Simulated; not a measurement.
# S4In2Zn, ωPBEh: a self-consistent calculation at fixed positions

Program: an electronic-structure code (development build), plane waves with its own PAW datasets. The cell is a known structure type with other elements put in, then strained and with its atoms displaced. It was generated, and needn't be a real material.

## Input

Lengths are in Å, energies in eV and positions fractional. Keys for the starting density, mixing and convergence are left out.

```yaml
crystal:
  lattice:
    - [0.008843, 5.659342, 0.032657]
    - [5.625972, 0.008843, -0.011916]
    - [2.829321, 2.801441, -5.641668]
  atoms:
    - { symbol: S, position: [0.363673, 0.42953, 0.762271] }
    - { symbol: S, position: [0.606356, 0.140523, 0.222544] }
    - { symbol: S, position: [0.916842, 0.940478, 0.712892] }
    - { symbol: S, position: [0.168369, 0.590474, 0.245281] }
    - { symbol: In, position: [0.80426, 0.246977, 0.47075] }
    - { symbol: Zn, position: [0.03139, 0.020782, 0.008388] }
    - { symbol: In, position: [0.509172, 0.468531, 0.96651] }
kpoints:
  mp_grid: { grid: [2, 2, 2], shift: [0, 0, 0] }
magnetization:
  spin_polarized: false
scf:
  occupations: { method: gaussian, width: 0.2358 }
hamiltonian:
  pseudopotentials: { kind: paw }
  xc: wpbeh
basis:
  ecutwfc: 420
```

## Result

The hybrid ran on the mesh above. Its free energy and density were then corrected to a 4×4×3 mesh, by adding the change that a PBE run showed between the two meshes.

- Free energy: -18130.5195 eV per cell, -2590.0742 eV per atom (its zero depends on the PAW datasets)
- Valence electrons: 62
- k-points at the start of the run: 8
- Spin: not polarised

Electrons near each atom are the smooth valence density's integral over a sphere (radii in Å: S 1.32, In 1.40, Zn 1.40). The spheres may overlap, only waves up to 11 Å⁻¹ are summed, and the values aren't ionic charges.

| Atom | Electrons |
|---|---|
| S 1 | 5.72 |
| S 2 | 5.43 |
| S 3 | 5.45 |
| S 4 | 5.42 |
| In 5 | 11.67 |
| Zn 6 | 10.96 |
| In 7 | 12.11 |

Long-wave Fourier components of the smooth valence density, as its integral over the cell times exp(-iG·r), in electrons:

| h k l | d, Å | Re | Im |
|---|---|---|---|
| 0 0 1 | 5.652 | 10.7 | -0.30 |
| 1 0 0 | 5.084 | 2.86 | 5.86 |
| 0 1 1 | 5.045 | -3.02 | 4.03 |
| 1 0 1 | 5.037 | -3.51 | -12.4 |
| 0 1 0 | 5.028 | -0.56 | -14.9 |
| 1 1 1 | 3.996 | 8.74 | 4.53 |
| 1 -1 0 | 3.983 | 9.85 | 3.42 |
| 1 -1 -1 | 3.273 | 22.6 | -19.4 |
| 1 1 0 | 3.271 | 26.8 | 7.28 |
| 1 1 2 | 3.255 | 21.9 | -10.7 |
| 1 -1 1 | 3.239 | 22.5 | 8.44 |
| 1 0 -1 | 3.153 | -4.05 | -7.39 |
| 0 1 2 | 3.137 | 5.89 | -15.0 |
| 0 1 -1 | 3.124 | 1.80 | 5.57 |

This state isn't known to be the ground state.
